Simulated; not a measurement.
# Mo2Zn2O8, r2SCAN: a self-consistent calculation at fixed positions

Program: an electronic-structure code (development build), plane waves with its own PAW datasets. The cell is disordered. It was generated, and needn't be a real material.

## Input

Lengths are in Å, energies in eV and positions fractional. Keys for the starting density, mixing and convergence are left out.

```yaml
crystal:
  lattice:
    - [5.545167, 0.575767, -0.023817]
    - [-0.263651, 4.950883, 0.429229]
    - [-0.874722, 0.987299, 5.513885]
  atoms:
    - { symbol: Mo, position: [0.830009, 0.002039, 0.201057] }
    - { symbol: Mo, position: [0.225465, 0.373342, 0.965906] }
    - { symbol: Zn, position: [0.49884, 0.514586, 0.525422] }
    - { symbol: Zn, position: [0.181116, 0.954209, 0.659671] }
    - { symbol: O, position: [0.909489, 0.580807, 0.578451] }
    - { symbol: O, position: [0.432728, 0.029335, 0.36437] }
    - { symbol: O, position: [0.505431, 0.757588, 0.002968] }
    - { symbol: O, position: [0.254528, 0.811821, 0.184758] }
    - { symbol: O, position: [0.812548, 0.69553, 0.908541] }
    - { symbol: O, position: [0.626151, 0.041833, 0.664083] }
    - { symbol: O, position: [0.07913, 0.509991, 0.33] }
    - { symbol: O, position: [0.74138, 0.493072, 0.233355] }
kpoints:
  mp_grid: { grid: [4, 4, 4], shift: [0.5, 0.5, 0.5] }
magnetization:
  spin_polarized: false
scf:
  occupations: { method: gaussian, width: 0.014 }
  lower_state_search: "off"
hamiltonian:
  pseudopotentials: { kind: paw }
  xc: r2scan
basis:
  ecutwfc: 500
```

## Result

- Free energy: -21101.6402 eV per cell, -1758.4700 eV per atom (its zero depends on the PAW datasets)
- Energy extrapolated to zero smearing: -21101.6396 eV per cell
- Valence electrons: 100
- k-points at the start of the run: 32
- Spin: not polarised

Electrons near each atom are the smooth valence density's integral over a sphere (radii in Å: Mo 1.40, Zn 1.40, O 0.95). The spheres may overlap, only waves up to 11 Å⁻¹ are summed, and the values aren't ionic charges.

| Atom | Electrons |
|---|---|
| Mo 1 | 11.85 |
| Mo 2 | 11.97 |
| Zn 3 | 10.86 |
| Zn 4 | 10.87 |
| O 5 | 5.38 |
| O 6 | 5.42 |
| O 7 | 5.36 |
| O 8 | 5.40 |
| O 9 | 5.31 |
| O 10 | 5.34 |
| O 11 | 5.36 |
| O 12 | 5.39 |

Long-wave Fourier components of the smooth valence density, as the integral over the cell of the density times exp(-iG·r), in electrons:

| h k l | d, Å | Re | Im |
|---|---|---|---|
| 1 0 0 | 5.498 | -2.07 | -3.65 |
| 0 0 1 | 5.397 | -2.73 | -6.78 |
| 0 1 0 | 4.778 | -1.58 | 11.4 |
| 1 0 -1 | 4.199 | -1.62 | 0.94 |
| 0 1 1 | 4.197 | 0.36 | 1.18 |
| 1 1 0 | 3.780 | -4.09 | -0.51 |
| 1 0 1 | 3.578 | 11.8 | -2.87 |
| 1 -1 0 | 3.454 | 4.02 | -0.75 |
| 1 -1 -1 | 3.408 | -1.83 | 9.32 |
| 1 1 1 | 3.268 | -6.55 | 0.10 |
| 0 1 -1 | 3.171 | 0.68 | -0.28 |
| 1 1 -1 | 2.949 | -11.6 | 5.47 |
| 2 0 0 | 2.749 | -7.73 | -0.69 |
| 0 0 2 | 2.699 | 1.35 | -10.6 |

This state isn't known to be the ground state.
